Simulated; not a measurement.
# H2Ge2Sr2Ga2, r2SCAN: a self-consistent calculation at fixed positions

Program: an electronic-structure code (development build), plane waves with its own PAW datasets. The cell is strained, with displaced atoms. It was generated, and needn't be a real material.

## Input

Lengths are in Å, energies in eV and positions fractional. Keys for the starting density, mixing and convergence are left out.

```yaml
crystal:
  lattice:
    - [6.427239, 3.709114, -0.220241]
    - [-2.197692, 3.804859, -0.023598]
    - [-0.116145, -0.099246, 4.978867]
  atoms:
    - { symbol: H, position: [0.342554, 0.037102, 0.901917] }
    - { symbol: H, position: [0.853039, 0.471525, 0.853538] }
    - { symbol: Ge, position: [0.171938, 0.509568, 0.421364] }
    - { symbol: Ge, position: [0.681998, 0.991802, 0.430814] }
    - { symbol: Sr, position: [0.030944, 0.048909, 0.003045] }
    - { symbol: Sr, position: [0.510057, 0.520126, 0.993545] }
    - { symbol: Ga, position: [0.332315, 0.994788, 0.562756] }
    - { symbol: Ga, position: [0.837997, 0.488964, 0.564194] }
kpoints:
  mp_grid: { grid: [3, 4, 4], shift: [0.5, 0.0, 0.0] }
magnetization:
  spin_polarized: false
scf:
  occupations: { method: methfessel_paxton, width: 0.0288 }
  lower_state_search: "off"
hamiltonian:
  pseudopotentials: { kind: paw }
  xc: r2scan
basis:
  ecutwfc: 500
```

## Result

- Free energy: -23332.3363 eV per cell, -2916.5420 eV per atom (its zero depends on the PAW datasets)
- Energy extrapolated to zero smearing: -23332.3363 eV per cell
- Valence electrons: 76
- k-points at the start of the run: 26
- Spin: not polarised

Electrons near each atom are the smooth valence density's integral over a sphere (radii in Å: H 0.66, Ge 1.40, Sr 1.40, Ga 1.40). The spheres may overlap, only waves up to 11 Å⁻¹ are summed, and the values aren't ionic charges.

| Atom | Electrons |
|---|---|
| H 1 | 0.70 |
| H 2 | 0.78 |
| Ge 3 | 13.02 |
| Ge 4 | 12.98 |
| Sr 5 | 8.03 |
| Sr 6 | 8.01 |
| Ga 7 | 12.16 |
| Ga 8 | 12.40 |

Long-wave Fourier components of the smooth valence density, as the integral over the cell of the density times exp(-iG·r), in electrons:

| h k l | d, Å | Re | Im |
|---|---|---|---|
| 1 0 0 | 7.411 | 1.01 | -0.98 |
| 0 0 1 | 4.972 | -26.6 | -0.81 |
| 0 1 0 | 4.394 | -0.21 | -0.62 |
| 1 0 -1 | 4.248 | -0.33 | -0.75 |
| 1 0 1 | 4.019 | -1.45 | -1.92 |
| 1 -1 0 | 3.781 | -10.4 | 2.42 |
| 1 1 0 | 3.778 | -9.40 | -3.41 |
| 2 0 0 | 3.705 | -12.5 | -0.98 |
| 0 1 -1 | 3.311 | -1.16 | -1.85 |
| 0 1 1 | 3.275 | 0.48 | -1.82 |
| 1 1 -1 | 3.068 | 8.62 | -4.84 |
| 2 0 -1 | 3.060 | 41.7 | -4.07 |
| 1 -1 -1 | 3.041 | 11.3 | -1.10 |
| 1 -1 1 | 2.979 | 39.8 | -1.95 |

This state isn't known to be the ground state.
